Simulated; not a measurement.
# RbNbO3, r2SCAN: a self-consistent calculation at fixed positions

Program: an electronic-structure code (development build), plane waves with its own PAW datasets. The cell is a known structure type with other elements put in, at an estimated volume. It was generated, and needn't be a real material.

## Input

Lengths are in Å, energies in eV and positions fractional. Keys for the starting density, mixing and convergence are left out.

```yaml
crystal:
  lattice:
    - [4.31525, 0.0, 0.0]
    - [0.0, 4.31525, 0.0]
    - [0.0, 0.0, 4.31525]
  atoms:
    - { symbol: Rb, position: [0.0, 0.0, 0.0] }
    - { symbol: Nb, position: [0.5, 0.5, 0.5] }
    - { symbol: O, position: [0.5, 0.5, 0.0] }
    - { symbol: O, position: [0.0, 0.5, 0.5] }
    - { symbol: O, position: [0.5, 0.0, 0.5] }
kpoints:
  mp_grid: { grid: [4, 4, 4], shift: [0.5, 0.5, 0.5] }
magnetization:
  spin_polarized: false
scf:
  occupations: { method: fermi_dirac }
  lower_state_search: "off"
hamiltonian:
  pseudopotentials: { kind: paw }
  xc: r2scan
basis:
  ecutwfc: 500
```

## Result

- Free energy: -9551.6848 eV per cell, -1910.3370 eV per atom (its zero depends on the PAW datasets)
- Energy extrapolated to zero smearing: -9551.6848 eV per cell
- Valence electrons: 40
- k-points at the start of the run: 4
- Spin: not polarised

Electrons near each atom are the smooth valence density's integral over a sphere (radii in Å: Rb 1.40, Nb 1.40, O 0.95). The spheres may overlap, only waves up to 11 Å⁻¹ are summed, and the values aren't ionic charges.

| Atom | Electrons |
|---|---|
| Rb 1 | 7.50 |
| Nb 2 | 10.96 |
| O 3 | 5.62 |
| O 4 | 5.62 |
| O 5 | 5.62 |

Long-wave Fourier components of the smooth valence density, as the integral over the cell of the density times exp(-iG·r), in electrons:

| h k l | d, Å | Re | Im |
|---|---|---|---|
| 0 0 1 | 4.315 | -8.13 | 0.00 |
| 0 1 0 | 4.315 | -8.13 | 0.00 |
| 1 0 0 | 4.315 | -8.13 | 0.00 |
| 0 1 1 | 3.051 | 6.30 | 0.00 |
| 0 1 -1 | 3.051 | 6.30 | 0.00 |
| 1 0 1 | 3.051 | 6.30 | 0.00 |
| 1 0 -1 | 3.051 | 6.30 | 0.00 |
| 1 1 0 | 3.051 | 6.30 | 0.00 |
| 1 -1 0 | 3.051 | 6.30 | 0.00 |
| 1 1 1 | 2.491 | 9.55 | 0.00 |
| 1 1 -1 | 2.491 | 9.55 | 0.00 |
| 1 -1 1 | 2.491 | 9.55 | 0.00 |
| 1 -1 -1 | 2.491 | 9.55 | 0.00 |
| 0 0 2 | 2.158 | 16.5 | 0.00 |

This state isn't known to be the ground state.
